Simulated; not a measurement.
# Ta4Te4Se4Ga, PBE: a self-consistent calculation at fixed positions

Program: an electronic-structure code (development build), plane waves with its own PAW datasets. The cell is strained, with displaced atoms. It was generated, and needn't be a real material.

## Input

Lengths are in Å, energies in eV and positions fractional. Keys for the starting density, mixing and convergence are left out.

```yaml
crystal:
  lattice:
    - [-0.075066, 5.679132, 5.607727]
    - [5.28711, 0.070722, 5.461938]
    - [5.346775, 5.593009, 0.011058]
  atoms:
    - { symbol: Ta, position: [0.573276, 0.604486, 0.587397] }
    - { symbol: Ta, position: [0.204162, 0.586302, 0.604137] }
    - { symbol: Ta, position: [0.612227, 0.612841, 0.209776] }
    - { symbol: Ta, position: [0.644249, 0.205084, 0.592895] }
    - { symbol: Te, position: [0.908129, 0.832794, 0.852622] }
    - { symbol: Te, position: [0.416478, 0.851341, 0.850577] }
    - { symbol: Te, position: [0.85525, 0.890082, 0.406185] }
    - { symbol: Te, position: [0.855682, 0.448889, 0.83171] }
    - { symbol: Se, position: [0.380884, 0.360062, 0.383334] }
    - { symbol: Se, position: [0.85205, 0.400657, 0.381842] }
    - { symbol: Se, position: [0.298815, 0.37872, 0.914343] }
    - { symbol: Se, position: [0.397664, 0.88494, 0.330729] }
    - { symbol: Ga, position: [0.996956, 0.998576, 0.002406] }
kpoints:
  mp_grid: { grid: [3, 3, 3], shift: [0.5, 0.0, 0.0] }
magnetization:
  spin_polarized: false
scf:
  occupations: { method: fermi_dirac, width: 0.0459 }
  lower_state_search: "off"
hamiltonian:
  pseudopotentials: { kind: paw }
  xc: pbe
basis:
  ecutwfc: 420
```

## Result

- Free energy: -93310.9503 eV per cell, -7177.7654 eV per atom (its zero depends on the PAW datasets)
- Energy extrapolated to zero smearing: -93310.9196 eV per cell
- Valence electrons: 193
- k-points at the start of the run: 14
- Spin: not polarised

Electrons near each atom are the smooth valence density's integral over a sphere (radii in Å: Ta 1.40, Te 1.40, Se 1.40, Ga 1.40). The spheres may overlap, only waves up to 11 Å⁻¹ are summed, and the values aren't ionic charges.

| Atom | Electrons |
|---|---|
| Ta 1 | 11.52 |
| Ta 2 | 11.37 |
| Ta 3 | 11.63 |
| Ta 4 | 11.35 |
| Te 5 | 14.29 |
| Te 6 | 14.17 |
| Te 7 | 14.24 |
| Te 8 | 14.17 |
| Se 9 | 15.12 |
| Se 10 | 15.82 |
| Se 11 | 15.10 |
| Se 12 | 15.50 |
| Ga 13 | 12.04 |

Long-wave Fourier components of the smooth valence density, as its integral over the cell times exp(-iG·r), in electrons:

| h k l | d, Å | Re | Im |
|---|---|---|---|
| 1 0 0 | 6.458 | -11.4 | 12.1 |
| 1 1 1 | 6.339 | -22.6 | -9.41 |
| 0 0 1 | 6.330 | -16.8 | 9.59 |
| 0 1 0 | 6.236 | -19.4 | 16.5 |
| 1 0 1 | 5.599 | 23.6 | -0.81 |
| 1 1 0 | 5.526 | 9.09 | -1.26 |
| 0 1 1 | 5.353 | 12.4 | -0.54 |
| 2 1 1 | 3.990 | 11.8 | 0.14 |
| 1 0 -1 | 3.893 | 15.8 | -21.7 |
| 0 1 -1 | 3.879 | 17.4 | 10.5 |
| 1 -1 0 | 3.874 | 13.1 | 1.46 |
| 1 1 2 | 3.865 | 16.7 | 6.88 |
| 1 2 1 | 3.799 | 17.4 | -2.62 |
| 2 0 1 | 3.394 | 17.1 | 0.86 |

This state isn't known to be the ground state.
